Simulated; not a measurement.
# Sc3Ag3Sn3Ge, BLYP +U: a self-consistent calculation at fixed positions

Program: an electronic-structure code (development build), plane waves with its own PAW datasets. The cell is a crystal's, with a point defect. It was generated, and needn't be a real material.

## Input

Lengths are in Å, energies in eV and positions fractional. Keys for the starting density, mixing and convergence are left out.

```yaml
crystal:
  lattice:
    - [3.630231, 6.187363, -0.17005]
    - [-3.723989, 6.241494, -0.1053]
    - [-0.039671, -0.0974, 4.405139]
  atoms:
    - { symbol: Sc, position: [0.554376, 0.442897, 0.504788] }
    - { symbol: Sc, position: [0.431663, 0.005275, 0.509086] }
    - { symbol: Sc, position: [0.005724, 0.564191, 0.511149] }
    - { symbol: Ag, position: [0.247602, 0.751846, 0.993335] }
    - { symbol: Ag, position: [0.761785, 0.003408, 0.00332] }
    - { symbol: Ag, position: [0.004884, 0.239881, 0.001755] }
    - { symbol: Sn, position: [0.664242, 0.662329, 0.001696] }
    - { symbol: Sn, position: [0.334195, 0.3358, 0.992763] }
    - { symbol: Sn, position: [0.999579, 0.000479, 0.500591] }
    - { symbol: Ge, position: [0.924097, 0.302137, 0.50257] }
kpoints:
  mp_grid: { grid: [3, 3, 4], shift: [0.5, 0.5, 0.5] }
magnetization:
  spin_polarized: false
scf:
  occupations: { method: cold, width: 0.1164 }
  lower_state_search: "off"
hamiltonian:
  pseudopotentials: { kind: paw }
  xc: blyp
  hubbard:
    projectors: all-electron-ortho-atomic
    sites: [{ species: Sc, l: d, u_eff: 7.32 }]
basis:
  ecutwfc: 420
```

## Result

- Free energy: -51650.0015 eV per cell, -5165.0001 eV per atom (its zero depends on the PAW datasets)
- Energy extrapolated to zero smearing: -51650.0016 eV per cell
- Valence electrons: 146
- k-points at the start of the run: 18
- Spin: not polarised

Electrons near each atom are the smooth valence density's integral over a sphere (radii in Å: Sc 1.40, Ag 1.40, Sn 1.40, Ge 1.40). The spheres may overlap, only waves up to 11 Å⁻¹ are summed, and the values aren't ionic charges.

| Atom | Electrons |
|---|---|
| Sc 1 | 9.61 |
| Sc 2 | 9.25 |
| Sc 3 | 9.62 |
| Ag 4 | 18.20 |
| Ag 5 | 18.20 |
| Ag 6 | 18.57 |
| Sn 7 | 12.56 |
| Sn 8 | 12.60 |
| Sn 9 | 13.06 |
| Ge 10 | 14.70 |

Eigenvalues of the Hubbard occupation matrices (for one spin):

- Sc 1 3d: 0.04 0.07 0.07 0.14 0.57
- Sc 2 3d: 0.04 0.07 0.08 0.12 0.41
- Sc 3 3d: 0.05 0.07 0.07 0.14 0.54

Long-wave Fourier components of the smooth valence density, as its integral over the cell times exp(-iG·r), in electrons:

| h k l | d, Å | Re | Im |
|---|---|---|---|
| 0 1 0 | 6.370 | 5.76 | -12.4 |
| 1 0 0 | 6.284 | 21.7 | 4.15 |
| 1 1 0 | 6.209 | 14.2 | -12.1 |
| 0 0 1 | 4.401 | 21.4 | 2.04 |
| 1 -1 0 | 3.676 | 1.06 | 25.2 |
| 1 0 -1 | 3.671 | -8.79 | -4.52 |
| 1 1 -1 | 3.668 | 1.97 | 10.4 |
| 0 1 -1 | 3.633 | 6.05 | 10.7 |
| 1 2 0 | 3.631 | -3.01 | 18.8 |
| 0 1 1 | 3.609 | 5.58 | 9.15 |
| 2 1 0 | 3.583 | 12.7 | -23.5 |
| 1 0 1 | 3.542 | -5.81 | -4.90 |
| 1 1 1 | 3.518 | 1.54 | 9.92 |
| 0 2 0 | 3.185 | -4.46 | 3.44 |

This state isn't known to be the ground state.
